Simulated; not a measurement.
# Ru2Si2S7, a composed functional: a self-consistent calculation at fixed positions

Program: an electronic-structure code (development build), plane waves with its own PAW datasets. The cell is a known structure type with other elements put in, at an estimated volume. It was generated, and needn't be a real material.

## Input

Lengths are in Å, energies in eV and positions fractional. Keys for the starting density, mixing and convergence are left out.

```yaml
crystal:
  lattice:
    - [3.90024, 5.08889, 0.0]
    - [3.90024, -5.08889, 0.0]
    - [1.132388, 0.0, -5.273145]
  atoms:
    - { symbol: Ru, position: [0.30687, 0.69313, 0.0] }
    - { symbol: Ru, position: [0.69313, 0.30687, 0.0] }
    - { symbol: Si, position: [0.2189, 0.2189, 0.5875] }
    - { symbol: Si, position: [0.7811, 0.7811, 0.4125] }
    - { symbol: S, position: [0.0, 0.0, 0.5] }
    - { symbol: S, position: [0.3831, 0.3831, 0.2849] }
    - { symbol: S, position: [0.6169, 0.6169, 0.7151] }
    - { symbol: S, position: [0.3865, 0.0857, 0.7803] }
    - { symbol: S, position: [0.9143, 0.6135, 0.2197] }
    - { symbol: S, position: [0.6135, 0.9143, 0.2197] }
    - { symbol: S, position: [0.0857, 0.3865, 0.7803] }
kpoints:
  mp_grid: { grid: [3, 3, 4], shift: [0.5, 0.5, 0.0] }
magnetization:
  spin_polarized: false
scf:
  occupations: { method: fermi_dirac }
  lower_state_search: "off"
hamiltonian:
  pseudopotentials: { kind: paw }
  xc:
    exchange: { pbe: { weight: 1.0, kappa: 0.733, mu: 0.1625 } }
    correlation: { pbe: { weight: 1.0, beta: 0.0484 } }
basis:
  ecutwfc: 420
```

## Result

- Free energy: -19185.0830 eV per cell, -1744.0985 eV per atom (its zero depends on the PAW datasets)
- Energy extrapolated to zero smearing: -19184.9448 eV per cell
- Valence electrons: 82
- k-points at the start of the run: 14
- Spin: not polarised

Electrons near each atom are the smooth valence density's integral over a sphere (radii in Å: Ru 1.40, Si 1.40, S 1.32). The spheres may overlap, only waves up to 11 Å⁻¹ are summed, and the values aren't ionic charges.

| Atom | Electrons |
|---|---|
| Ru 1 | 14.81 |
| Ru 2 | 14.81 |
| Si 3 | 5.96 |
| Si 4 | 5.96 |
| S 5 | 5.98 |
| S 6 | 5.65 |
| S 7 | 5.65 |
| S 8 | 5.60 |
| S 9 | 5.60 |
| S 10 | 5.60 |
| S 11 | 5.60 |

Long-wave Fourier components of the smooth valence density, as its integral over the cell times exp(-iG·r), in electrons:

| h k l | d, Å | Re | Im |
|---|---|---|---|
| 0 1 0 | 6.103 | -9.94 | 0.00 |
| 1 0 0 | 6.103 | -9.94 | 0.00 |
| 0 0 1 | 5.273 | 19.0 | 0.00 |
| 1 -1 0 | 5.089 | -6.98 | 0.00 |
| 0 1 1 | 4.370 | -5.72 | 0.00 |
| 1 0 1 | 4.370 | -5.72 | 0.00 |
| 1 1 0 | 3.813 | 9.83 | 0.00 |
| 0 1 -1 | 3.695 | -15.7 | 0.00 |
| 1 0 -1 | 3.695 | -15.7 | 0.00 |
| 1 -1 1 | 3.662 | -25.3 | 0.00 |
| 1 -1 -1 | 3.662 | -25.3 | 0.00 |
| 1 1 1 | 3.453 | 27.0 | 0.00 |
| 1 -2 0 | 3.100 | 15.6 | 0.00 |
| 2 -1 0 | 3.100 | 15.6 | 0.00 |

This state isn't known to be the ground state.
